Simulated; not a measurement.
# In6Ho2, PBE +U: a self-consistent calculation at fixed positions

Program: an electronic-structure code (development build), plane waves with its own PAW datasets. The cell matches entry 2310947 of the Crystallography Open Database, at 1.002 times its volume per atom.

## Input

Lengths are in Å, energies in eV and positions fractional. Keys for the starting density, mixing and convergence are left out.

```yaml
crystal:
  lattice:
    - [4.57299747, 4.57299747, 0.0]
    - [0.0, 4.57299747, 4.57299747]
    - [4.57299747, 0.0, 4.57299747]
  atoms:
    - { symbol: In, position: [0.0, 0.5, 0.0] }
    - { symbol: In, position: [0.5, 0.0, 0.5] }
    - { symbol: In, position: [0.0, 0.0, 0.5] }
    - { symbol: In, position: [0.5, 0.5, 0.0] }
    - { symbol: In, position: [0.0, 0.5, 0.5] }
    - { symbol: In, position: [0.5, 0.0, 0.0] }
    - { symbol: Ho, position: [0.0, 0.0, 0.0], spin: 4.0 }
    - { symbol: Ho, position: [0.5, 0.5, 0.5], spin: 4.0 }
kpoints:
  mp_grid: { grid: [4, 4, 4], shift: [0.0, 0.0, 0.0] }
magnetization:
  spin_polarized: true
scf:
  occupations: { method: fermi_dirac, width: 0.035 }
hamiltonian:
  pseudopotentials: { kind: paw }
  xc: pbe
  hubbard: { projectors: atomic, sites: [{ species: Ho, l: f, u_eff: 2.08 }] }
basis:
  ecutwfc: 420
```

## Result

- Free energy: -56228.1919 eV per cell, -7028.5240 eV per atom (its zero depends on the PAW datasets)
- Energy extrapolated to zero smearing: -56228.1712 eV per cell
- Valence electrons: 120
- k-points at the start of the run: 36 (the crystal's symmetry wasn't imposed)
- Spin: collinear
- Total spin moment of the cell: about 7.2 μB

Electrons near each atom are the smooth valence density's integral over a sphere (radii in Å: In 1.40, Ho 1.40). The spheres may overlap, only waves up to 11 Å⁻¹ are summed, and the values aren't ionic charges. The spin moments are the program's own, from other spheres that don't overlap.

| Atom | Electrons | Spin moment, μB |
|---|---|---|
| In 1 | 11.51 | -0.01 |
| In 2 | 11.51 | -0.01 |
| In 3 | 11.51 | -0.01 |
| In 4 | 11.51 | -0.01 |
| In 5 | 11.51 | -0.01 |
| In 6 | 11.51 | -0.01 |
| Ho 7 | 18.93 | 3.57 |
| Ho 8 | 18.93 | 3.57 |

Long-wave Fourier components of the smooth valence density, as its integral over the cell times exp(-iG·r), in electrons:

| h k l | d, Å | Re | Im |
|---|---|---|---|
| 0 1 1 | 4.573 | 13.8 | 0.00 |
| 1 0 1 | 4.573 | 13.8 | 0.00 |
| 1 1 0 | 4.573 | 13.8 | 0.00 |
| 1 2 1 | 3.234 | 12.1 | 0.00 |
| 2 1 1 | 3.234 | 12.1 | 0.00 |
| 0 1 -1 | 3.234 | 12.1 | 0.00 |
| 1 0 -1 | 3.234 | 12.1 | 0.00 |
| 1 1 2 | 3.234 | 12.1 | 0.00 |
| 1 -1 0 | 3.234 | 12.1 | 0.00 |
| 0 0 2 | 2.640 | 64.5 | 0.00 |
| 0 2 0 | 2.640 | 64.5 | 0.00 |
| 2 0 0 | 2.640 | 64.5 | 0.00 |
| 2 2 2 | 2.640 | 64.5 | 0.00 |
| 0 2 2 | 2.287 | 55.6 | 0.00 |

This state isn't known to be the ground state. An open f shell has many self-consistent states, and a run often ends in a higher one.
